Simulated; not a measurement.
# Ge3Zr2, PBE0: a self-consistent calculation at fixed positions

Program: an electronic-structure code (development build), plane waves with its own PAW datasets. The cell is a crystal's, with a point defect. It was generated, and needn't be a real material.

## Input

Lengths are in Å, energies in eV and positions fractional. Keys for the starting density, mixing and convergence are left out.

```yaml
crystal:
  lattice:
    - [3.750621, 0.010202, -0.001233]
    - [1.855152, -7.499979, -0.027116]
    - [0.001224, -0.013309, -3.795405]
  atoms:
    - { symbol: Ge, position: [0.732921, 0.507134, 0.717328] }
    - { symbol: Ge, position: [0.210642, 0.503082, 0.280735] }
    - { symbol: Zr, position: [0.140775, 0.782983, 0.741875] }
    - { symbol: Zr, position: [0.859861, 0.189144, 0.209054] }
    - { symbol: Ge, position: [0.520804, 0.88425, 0.243953] }
kpoints:
  mp_grid: { grid: [3, 1, 3], shift: [0, 0, 0] }
magnetization:
  spin_polarized: false
scf:
  occupations: { method: fermi_dirac }
hamiltonian:
  pseudopotentials: { kind: paw }
  xc: pbe0
basis:
  ecutwfc: 420
```

## Result

The hybrid ran on the mesh above. Its free energy and density were then corrected to a 5×3×5 mesh, by adding the change that a PBE run showed between the two meshes.

- Free energy: -21260.3357 eV per cell, -4252.0671 eV per atom (its zero depends on the PAW datasets)
- Valence electrons: 66
- k-points at the start of the run: 5
- Spin: not polarised

Electrons near each atom are the smooth valence density's integral over a sphere (radii in Å: Ge 1.40, Zr 1.40). The spheres may overlap, only waves up to 11 Å⁻¹ are summed, and the values aren't ionic charges.

| Atom | Electrons |
|---|---|
| Ge 1 | 13.11 |
| Ge 2 | 13.09 |
| Zr 3 | 10.13 |
| Zr 4 | 9.72 |
| Ge 5 | 13.13 |

Long-wave Fourier components of the smooth valence density, as its integral over the cell times exp(-iG·r), in electrons:

| h k l | d, Å | Re | Im |
|---|---|---|---|
| 0 1 0 | 7.505 | -10.2 | 10.1 |
| 0 0 1 | 3.795 | -2.43 | -10.7 |
| 0 2 0 | 3.752 | 10.8 | 7.41 |
| 1 0 0 | 3.643 | -0.20 | 1.50 |
| 1 1 0 | 3.634 | 2.44 | -5.12 |
| 0 1 1 | 3.397 | -0.99 | -10.5 |
| 0 1 -1 | 3.377 | 10.8 | 7.02 |
| 1 -1 0 | 3.009 | -14.0 | 7.62 |
| 1 2 0 | 2.993 | -1.79 | -9.21 |
| 0 2 1 | 2.678 | -0.15 | -2.66 |
| 0 2 -1 | 2.659 | -8.22 | 1.88 |
| 1 0 -1 | 2.630 | 8.63 | -4.71 |
| 1 1 1 | 2.628 | 9.52 | 9.12 |
| 1 0 1 | 2.627 | -8.46 | 6.86 |

This state isn't known to be the ground state.
